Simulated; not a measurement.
# Fe2K2S4, PBEsol: a self-consistent calculation at fixed positions

Program: an electronic-structure code (development build), plane waves with its own PAW datasets. The cell matches entry 1008340 of the Crystallography Open Database, at 1.002 times its volume per atom.

## Input

Lengths are in Å, energies in eV and positions fractional. Keys for the starting density, mixing and convergence are left out.

```yaml
crystal:
  lattice:
    - [3.5160585, 5.60378078, 0.0]
    - [3.5160585, -5.60378078, 0.0]
    - [2.13244846, 0.0, -4.95148889]
  atoms:
    - { symbol: Fe, position: [0.999, 0.001, 0.75], spin: 4, spin_axis: [0.39555, 0.0, -0.91845] }
    - { symbol: Fe, position: [0.001, 0.999, 0.25], spin: -4, spin_axis: [0.39555, 0.0, -0.91845] }
    - { symbol: K, position: [0.35, 0.65, 0.75] }
    - { symbol: K, position: [0.65, 0.35, 0.25] }
    - { symbol: S, position: [0.313, 0.083, 0.878] }
    - { symbol: S, position: [0.917, 0.687, 0.622] }
    - { symbol: S, position: [0.687, 0.917, 0.122] }
    - { symbol: S, position: [0.083, 0.313, 0.378] }
kpoints:
  mp_grid: { grid: [3, 3, 4], shift: [0.0, 0.0, 0.0] }
magnetization:
  noncollinear: true
  spin_orbit: false
scf:
  occupations: { method: methfessel_paxton, width: 0.1584 }
hamiltonian:
  pseudopotentials: { kind: paw }
  xc: pbesol
basis:
  ecutwfc: 420
```

## Result

- Free energy: -15475.7266 eV per cell, -1934.4658 eV per atom (its zero depends on the PAW datasets)
- Energy extrapolated to zero smearing: -15475.7268 eV per cell
- Valence electrons: 74
- k-points at the start of the run: 14
- Spin: spinor wavefunctions
- Total spin moment of the cell: about (0.0, 0.0, 0.0) μB

Electrons near each atom are the smooth valence density's integral over a sphere (radii in Å: Fe 1.40, K 1.40, S 1.32). The spheres may overlap, only waves up to 11 Å⁻¹ are summed, and the values aren't ionic charges. The spin moments are the program's own, under a smooth weight round each atom that overlaps its neighbours', so an atom can show some of a neighbour's spin and they needn't add up to the total.

| Atom | Electrons | Spin moment (x, y, z), μB |
|---|---|---|
| Fe 1 | 15.84 | 1.09, 0.00, -2.52 |
| Fe 2 | 15.84 | -1.09, 0.00, 2.52 |
| K 3 | 7.83 | 0.00, 0.00, 0.00 |
| K 4 | 7.83 | 0.00, 0.00, 0.00 |
| S 5 | 5.33 | 0.02, 0.00, -0.04 |
| S 6 | 5.33 | 0.02, 0.00, -0.04 |
| S 7 | 5.33 | -0.02, 0.00, 0.04 |
| S 8 | 5.33 | -0.02, 0.00, 0.04 |

Long-wave Fourier components of the smooth valence density, as its integral over the cell times exp(-iG·r), in electrons:

| h k l | d, Å | Re | Im |
|---|---|---|---|
| 1 -1 0 | 5.604 | 26.4 | 0.00 |
| 0 1 0 | 5.596 | 24.5 | 0.00 |
| 1 0 0 | 5.596 | 24.5 | 0.00 |
| 0 1 1 | 4.565 | -5.42 | 0.00 |
| 1 0 1 | 4.565 | 5.42 | 0.00 |
| 1 -1 1 | 3.711 | -1.82 | 0.00 |
| 1 -1 -1 | 3.711 | 1.82 | 0.00 |
| 1 -2 0 | 3.234 | 31.5 | 0.00 |
| 2 -1 0 | 3.234 | 31.5 | 0.00 |
| 1 1 0 | 3.229 | 25.0 | 0.00 |
| 0 1 -1 | 3.203 | 15.5 | 0.00 |
| 1 0 -1 | 3.203 | -15.5 | 0.00 |
| 1 -2 -1 | 2.992 | 1.21 | 0.00 |
| 2 -1 1 | 2.992 | -1.21 | 0.00 |

This state isn't known to be the ground state.
